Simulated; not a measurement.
# Sb2Y6, PBE: a self-consistent calculation at fixed positions

Program: an electronic-structure code (development build), plane waves with its own PAW datasets. The cell is a known structure type with other elements put in, at an estimated volume. It was generated, and needn't be a real material.

## Input

Lengths are in Å, energies in eV and positions fractional. Keys for the starting density, mixing and convergence are left out.

```yaml
crystal:
  lattice:
    - [3.295195, 5.707445, 0.0]
    - [-3.295195, 5.707445, 0.0]
    - [0.0, -3.804963, 6.138111]
  atoms:
    - { symbol: Sb, position: [0.182, 0.182, 0.546] }
    - { symbol: Sb, position: [0.818, 0.818, 0.454] }
    - { symbol: "Y", position: [0.422, 0.0785, 0.2415] }
    - { symbol: "Y", position: [0.741, 0.422, 0.2415] }
    - { symbol: "Y", position: [0.0785, 0.741, 0.2415] }
    - { symbol: "Y", position: [0.578, 0.9215, 0.7585] }
    - { symbol: "Y", position: [0.259, 0.578, 0.7585] }
    - { symbol: "Y", position: [0.9215, 0.259, 0.7585] }
kpoints:
  mp_grid: { grid: [4, 4, 3], shift: [0.5, 0.5, 0.0] }
magnetization:
  spin_polarized: false
scf:
  occupations: { method: fermi_dirac, width: 0.0962 }
  lower_state_search: "off"
hamiltonian:
  pseudopotentials: { kind: paw }
  xc: pbe
basis:
  ecutwfc: 420
```

## Result

- Free energy: -36058.2742 eV per cell, -4507.2843 eV per atom (its zero depends on the PAW datasets)
- Energy extrapolated to zero smearing: -36058.1057 eV per cell
- Valence electrons: 96
- k-points at the start of the run: 24
- Spin: not polarised

Electrons near each atom are the smooth valence density's integral over a sphere (radii in Å: Sb 1.40, Y 1.40). The spheres may overlap, only waves up to 11 Å⁻¹ are summed, and the values aren't ionic charges.

| Atom | Electrons |
|---|---|
| Sb 1 | 13.85 |
| Sb 2 | 13.85 |
| Y 3 | 9.02 |
| Y 4 | 9.02 |
| Y 5 | 9.02 |
| Y 6 | 9.02 |
| Y 7 | 9.02 |
| Y 8 | 9.02 |

Long-wave Fourier components of the smooth valence density, as its integral over the cell times exp(-iG·r), in electrons:

| h k l | d, Å | Re | Im |
|---|---|---|---|
| 0 0 1 | 6.138 | -22.2 | 0.00 |
| 0 1 0 | 5.452 | 9.44 | 0.00 |
| 1 0 0 | 5.452 | 9.44 | 0.00 |
| 1 1 -1 | 5.452 | 9.44 | 0.00 |
| 1 0 -1 | 4.851 | -16.8 | 0.00 |
| 0 1 -1 | 4.851 | -16.8 | 0.00 |
| 1 1 0 | 4.851 | -16.8 | 0.00 |
| 1 0 1 | 3.583 | -2.06 | 0.00 |
| 1 1 -2 | 3.583 | -2.07 | 0.00 |
| 0 1 1 | 3.583 | -2.07 | 0.00 |
| 1 -1 0 | 3.295 | 2.06 | 0.00 |
| 2 1 -1 | 3.295 | 2.06 | 0.00 |
| 1 2 -1 | 3.295 | 2.06 | 0.00 |
| 0 1 -2 | 3.095 | 16.1 | 0.00 |

This state isn't known to be the ground state.
